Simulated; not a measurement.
# Rb4O6Pd2, r2SCAN: a self-consistent calculation at fixed positions

Program: an electronic-structure code (development build), plane waves with its own PAW datasets. The cell is a known structure type with other elements put in, at an estimated volume. It was generated, and needn't be a real material.

## Input

Lengths are in Å, energies in eV and positions fractional. Keys for the starting density, mixing and convergence are left out.

```yaml
crystal:
  lattice:
    - [5.242429, 3.551013, 0.0]
    - [5.242429, -3.551013, 0.0]
    - [0.0, 0.0, -5.861334]
  atoms:
    - { symbol: Rb, position: [0.477, 0.195, 0.75] }
    - { symbol: Rb, position: [0.523, 0.805, 0.25] }
    - { symbol: Rb, position: [0.805, 0.523, 0.75] }
    - { symbol: Rb, position: [0.195, 0.477, 0.25] }
    - { symbol: O, position: [0.36, 0.64, 0.85] }
    - { symbol: O, position: [0.64, 0.36, 0.35] }
    - { symbol: O, position: [0.133, 0.133, 0.0] }
    - { symbol: O, position: [0.867, 0.867, 0.5] }
    - { symbol: O, position: [0.867, 0.867, 0.0] }
    - { symbol: O, position: [0.133, 0.133, 0.5] }
    - { symbol: Pd, position: [0.094, 0.906, 0.75] }
    - { symbol: Pd, position: [0.906, 0.094, 0.25] }
kpoints:
  mp_grid: { grid: [3, 3, 3], shift: [0.5, 0.5, 0.5] }
magnetization:
  spin_polarized: false
scf:
  occupations: { method: fermi_dirac, width: 0.0179 }
  lower_state_search: "off"
hamiltonian:
  pseudopotentials: { kind: paw }
  xc: r2scan
basis:
  ecutwfc: 500
```

## Result

- Free energy: -30489.0915 eV per cell, -2540.7576 eV per atom (its zero depends on the PAW datasets)
- Energy extrapolated to zero smearing: -30489.0915 eV per cell
- Valence electrons: 108
- k-points at the start of the run: 8
- Spin: not polarised

Electrons near each atom are the smooth valence density's integral over a sphere (radii in Å: Rb 1.40, O 0.95, Pd 1.40). The spheres may overlap, only waves up to 11 Å⁻¹ are summed, and the values aren't ionic charges.

| Atom | Electrons |
|---|---|
| Rb 1 | 7.51 |
| Rb 2 | 7.51 |
| Rb 3 | 7.51 |
| Rb 4 | 7.51 |
| O 5 | 5.55 |
| O 6 | 5.55 |
| O 7 | 5.53 |
| O 8 | 5.53 |
| O 9 | 5.53 |
| O 10 | 5.53 |
| Pd 11 | 17.28 |
| Pd 12 | 17.28 |

Long-wave Fourier components of the smooth valence density, as its integral over the cell times exp(-iG·r), in electrons:

| h k l | d, Å | Re | Im |
|---|---|---|---|
| 0 1 0 | 5.880 | 24.8 | 0.00 |
| 1 0 0 | 5.880 | 24.8 | 0.00 |
| 1 1 0 | 5.242 | 26.8 | 0.00 |
| 0 1 1 | 4.151 | -12.9 | 4.85 |
| 0 1 -1 | 4.151 | 12.9 | 4.85 |
| 1 0 1 | 4.151 | 12.9 | -4.85 |
| 1 0 -1 | 4.151 | -12.9 | -4.85 |
| 1 -1 0 | 3.551 | 23.6 | 0.00 |
| 1 2 0 | 3.136 | 9.84 | 0.00 |
| 2 1 0 | 3.136 | 9.84 | 0.00 |
| 1 -1 1 | 3.037 | 30.6 | 5.42 |
| 1 -1 -1 | 3.037 | -30.6 | 5.42 |
| 0 2 0 | 2.940 | 6.55 | 0.00 |
| 2 0 0 | 2.940 | 6.55 | 0.00 |

This state isn't known to be the ground state.
